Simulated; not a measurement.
# P10Li2Tm3, r2SCAN: a self-consistent calculation at fixed positions

Program: an electronic-structure code (development build), plane waves with its own PAW datasets. The cell is a crystal's, with a point defect. It was generated, and needn't be a real material.

## Input

Lengths are in Å, energies in eV and positions fractional. Keys for the starting density, mixing and convergence are left out.

```yaml
crystal:
  lattice:
    - [0.062605, 5.872228, 0.040446]
    - [6.69087, -2.862567, -0.098357]
    - [0.679726, -0.037593, -6.438174]
  atoms:
    - { symbol: P, position: [0.261541, 0.42242, 0.682884] }
    - { symbol: P, position: [0.831456, 0.59145, 0.818844] }
    - { symbol: P, position: [0.73618, 0.534688, 0.320868] }
    - { symbol: P, position: [0.166496, 0.412492, 0.22338] }
    - { symbol: P, position: [0.555968, 0.832927, 0.941692] }
    - { symbol: P, position: [0.709416, 0.1761, 0.600411] }
    - { symbol: P, position: [0.485561, 0.168201, 0.076363] }
    - { symbol: P, position: [0.315594, 0.816171, 0.393243] }
    - { symbol: P, position: [0.005072, 0.937624, 0.728662] }
    - { symbol: P, position: [0.953194, 0.010315, 0.267698] }
    - { symbol: Li, position: [0.469687, 0.477614, 0.985943] }
    - { symbol: Li, position: [0.017422, 0.49745, 0.485247] }
    - { symbol: Tm, position: [0.88947, 0.212637, 0.955306] }
    - { symbol: Tm, position: [0.344092, 0.198367, 0.413496] }
    - { symbol: Tm, position: [0.156991, 0.826666, 0.058462] }
kpoints:
  mp_grid: { grid: [4, 3, 3], shift: [0.5, 0.0, 0.0] }
magnetization:
  spin_polarized: false
scf:
  occupations: { method: gaussian, width: 0.0991 }
  lower_state_search: standard
hamiltonian:
  pseudopotentials: { kind: paw }
  xc: r2scan
total_charge: -1
basis:
  ecutwfc: 500
```

## Result

- Free energy: -46752.3551 eV per cell, -3116.8237 eV per atom (its zero depends on the PAW datasets)
- Energy extrapolated to zero smearing: -46752.3126 eV per cell
- Valence electrons: 126
- k-points at the start of the run: 18
- Spin: not polarised

Electrons near each atom are the smooth valence density's integral over a sphere (radii in Å: P 1.39, Li 1.40, Tm 1.40). The spheres may overlap, only waves up to 11 Å⁻¹ are summed, and the values aren't ionic charges.

| Atom | Electrons |
|---|---|
| P 1 | 4.43 |
| P 2 | 4.46 |
| P 3 | 4.29 |
| P 4 | 4.69 |
| P 5 | 4.38 |
| P 6 | 4.42 |
| P 7 | 4.83 |
| P 8 | 4.41 |
| P 9 | 4.51 |
| P 10 | 4.63 |
| Li 11 | 3.76 |
| Li 12 | 4.15 |
| Tm 13 | 21.50 |
| Tm 14 | 21.62 |
| Tm 15 | 21.59 |

Long-wave Fourier components of the smooth valence density, as its integral over the cell times exp(-iG·r), in electrons:

| h k l | d, Å | Re | Im |
|---|---|---|---|
| 0 1 0 | 6.676 | 16.8 | -21.7 |
| 0 0 1 | 6.429 | 20.5 | -13.4 |
| 1 0 0 | 5.420 | 16.0 | -19.3 |
| 1 -1 0 | 5.329 | -5.60 | -14.6 |
| 0 1 1 | 4.927 | 8.93 | 9.06 |
| 0 1 -1 | 4.382 | 7.73 | 18.6 |
| 1 -1 -1 | 4.228 | -2.24 | 15.9 |
| 1 0 1 | 4.216 | 4.98 | 16.9 |
| 1 0 -1 | 4.076 | 43.0 | 5.07 |
| 1 -1 1 | 3.988 | -37.0 | 8.95 |
| 1 1 0 | 3.587 | 13.6 | -1.54 |
| 1 -2 0 | 3.508 | -19.1 | 1.87 |
| 0 2 0 | 3.338 | -30.1 | -1.35 |
| 1 1 1 | 3.253 | 42.7 | -5.10 |

This state isn't known to be the ground state.
